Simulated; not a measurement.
# Eu4Ni4Ga4, PBEsol: a self-consistent calculation at fixed positions

Program: an electronic-structure code (development build), plane waves with its own PAW datasets. The cell is a known structure type with other elements put in, then strained and with its atoms displaced. It was generated, and needn't be a real material.

## Input

Lengths are in Å, energies in eV and positions fractional. Keys for the starting density, mixing and convergence are left out.

```yaml
crystal:
  lattice:
    - [7.086916, -0.298258, 0.128309]
    - [-0.187205, 4.338432, -0.062326]
    - [0.13786, -0.10669, 7.45179]
  atoms:
    - { symbol: Eu, position: [0.025571, 0.260252, 0.201529] }
    - { symbol: Eu, position: [0.488056, 0.754556, 0.696884] }
    - { symbol: Eu, position: [0.520931, 0.210159, 0.307352] }
    - { symbol: Eu, position: [0.967298, 0.741674, 0.800885] }
    - { symbol: Ni, position: [0.799069, 0.24761, 0.59856] }
    - { symbol: Ni, position: [0.697484, 0.748974, 0.099079] }
    - { symbol: Ni, position: [0.297825, 0.228657, 0.915759] }
    - { symbol: Ni, position: [0.212822, 0.763915, 0.403463] }
    - { symbol: Ga, position: [0.192771, 0.255295, 0.569994] }
    - { symbol: Ga, position: [0.322686, 0.749578, 0.066371] }
    - { symbol: Ga, position: [0.689199, 0.260447, 0.934105] }
    - { symbol: Ga, position: [0.802536, 0.748852, 0.43894] }
kpoints:
  mp_grid: { grid: [3, 4, 3], shift: [0.0, 0.5, 0.0] }
magnetization:
  spin_polarized: false
scf:
  occupations: { method: fermi_dirac }
  lower_state_search: "off"
hamiltonian:
  pseudopotentials: { kind: paw }
  xc: pbesol
basis:
  ecutwfc: 420
```

## Result

- Free energy: -72831.1118 eV per cell, -6069.2593 eV per atom (its zero depends on the PAW datasets)
- Energy extrapolated to zero smearing: -72829.4645 eV per cell
- Valence electrons: 192
- k-points at the start of the run: 18
- Spin: not polarised

Electrons near each atom are the smooth valence density's integral over a sphere (radii in Å: Eu 1.40, Ni 1.38, Ga 1.40). The spheres may overlap, only waves up to 11 Å⁻¹ are summed, and the values aren't ionic charges.

| Atom | Electrons |
|---|---|
| Eu 1 | 14.80 |
| Eu 2 | 14.83 |
| Eu 3 | 14.83 |
| Eu 4 | 14.82 |
| Ni 5 | 17.65 |
| Ni 6 | 17.64 |
| Ni 7 | 17.61 |
| Ni 8 | 17.60 |
| Ga 9 | 12.15 |
| Ga 10 | 12.22 |
| Ga 11 | 12.20 |
| Ga 12 | 12.20 |

Long-wave Fourier components of the smooth valence density, as its integral over the cell times exp(-iG·r), in electrons:

| h k l | d, Å | Re | Im |
|---|---|---|---|
| 0 0 1 | 7.446 | -0.36 | -0.50 |
| 1 0 0 | 7.064 | -3.46 | 1.50 |
| 1 0 1 | 5.216 | -16.7 | 1.04 |
| 1 0 -1 | 5.038 | -10.5 | -2.27 |
| 0 1 0 | 4.326 | 4.43 | 0.51 |
| 1 -1 0 | 3.836 | -2.57 | -0.03 |
| 0 1 -1 | 3.784 | -8.04 | 1.55 |
| 0 0 2 | 3.723 | 13.5 | -1.33 |
| 0 1 1 | 3.698 | 5.51 | -2.74 |
| 1 1 0 | 3.558 | -6.32 | -6.00 |
| 2 0 0 | 3.532 | -35.3 | 1.43 |
| 1 -1 1 | 3.470 | 16.8 | 0.24 |
| 1 -1 -1 | 3.353 | 12.7 | -4.02 |
| 1 0 2 | 3.342 | 18.3 | -2.94 |

This state isn't known to be the ground state.
